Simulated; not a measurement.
# K2NiO2, a composed functional: a self-consistent calculation at fixed positions

Program: an electronic-structure code (development build), plane waves with its own PAW datasets. The cell is strained, with displaced atoms. It was generated, and needn't be a real material.

## Input

Lengths are in Å, energies in eV and positions fractional. Keys for the starting density, mixing and convergence are left out.

```yaml
crystal:
  lattice:
    - [0.001407, 4.005954, 0.000731]
    - [4.013163, 0.001407, 0.004144]
    - [2.000555, 2.002493, -6.525641]
  atoms:
    - { symbol: K, position: [0.62845, 0.635125, 0.701935] }
    - { symbol: K, position: [0.34986, 0.334837, 0.300736] }
    - { symbol: Ni, position: [0.993588, 0.959834, 0.005485], spin: 2.0 }
    - { symbol: O, position: [0.862678, 0.865574, 0.267376] }
    - { symbol: O, position: [0.120845, 0.113126, 0.744351] }
kpoints:
  mp_grid: { grid: [3, 3, 2], shift: [0, 0, 0] }
magnetization:
  spin_polarized: true
scf:
  occupations: { method: cold, width: 0.0151 }
hamiltonian:
  pseudopotentials: { kind: paw }
  xc: { preset: r2scan0, exx: 0.181 }
basis:
  ecutwfc: 500
```

## Result

The hybrid ran on the mesh above. Its free energy and density were then corrected to a 5×5×3 mesh, by adding the change that an r2SCAN run showed between the two meshes.

- Free energy: -10066.2304 eV per cell, -2013.2461 eV per atom (its zero depends on the PAW datasets)
- Valence electrons: 48
- k-points at the start of the run: 10
- Spin: collinear
- Total spin moment of the cell: about 2.0 μB

Electrons near each atom are the smooth valence density's integral over a sphere (radii in Å: K 1.40, Ni 1.38, O 0.95). The spheres may overlap, only waves up to 11 Å⁻¹ are summed, and the values aren't ionic charges. The spin moments are the program's own, from other spheres that don't overlap.

| Atom | Electrons | Spin moment, μB |
|---|---|---|
| K 1 | 7.85 | 0.00 |
| K 2 | 7.85 | 0.00 |
| Ni 3 | 18.44 | 1.43 |
| O 4 | 5.66 | 0.27 |
| O 5 | 5.67 | 0.27 |

Long-wave Fourier components of the smooth valence density, as its integral over the cell times exp(-iG·r), in electrons:

| h k l | d, Å | Re | Im |
|---|---|---|---|
| 0 0 1 | 6.528 | 11.2 | -0.51 |
| 0 1 0 | 3.838 | 14.7 | 3.53 |
| 0 1 1 | 3.834 | 14.1 | 2.79 |
| 1 0 0 | 3.830 | 14.2 | 0.44 |
| 1 0 1 | 3.829 | 15.3 | -0.20 |
| 0 0 2 | 3.264 | -4.54 | -0.10 |
| 0 1 -1 | 2.953 | 15.5 | 4.05 |
| 1 0 -1 | 2.948 | 15.6 | 1.08 |
| 0 1 2 | 2.947 | 15.3 | 3.22 |
| 1 0 2 | 2.947 | 15.9 | 0.27 |
| 1 1 1 | 2.836 | 30.7 | 5.50 |
| 1 -1 0 | 2.834 | 31.0 | -3.12 |
| 1 1 0 | 2.603 | 9.59 | 3.22 |
| 1 -1 1 | 2.601 | 8.46 | -2.91 |

This state isn't known to be the ground state.
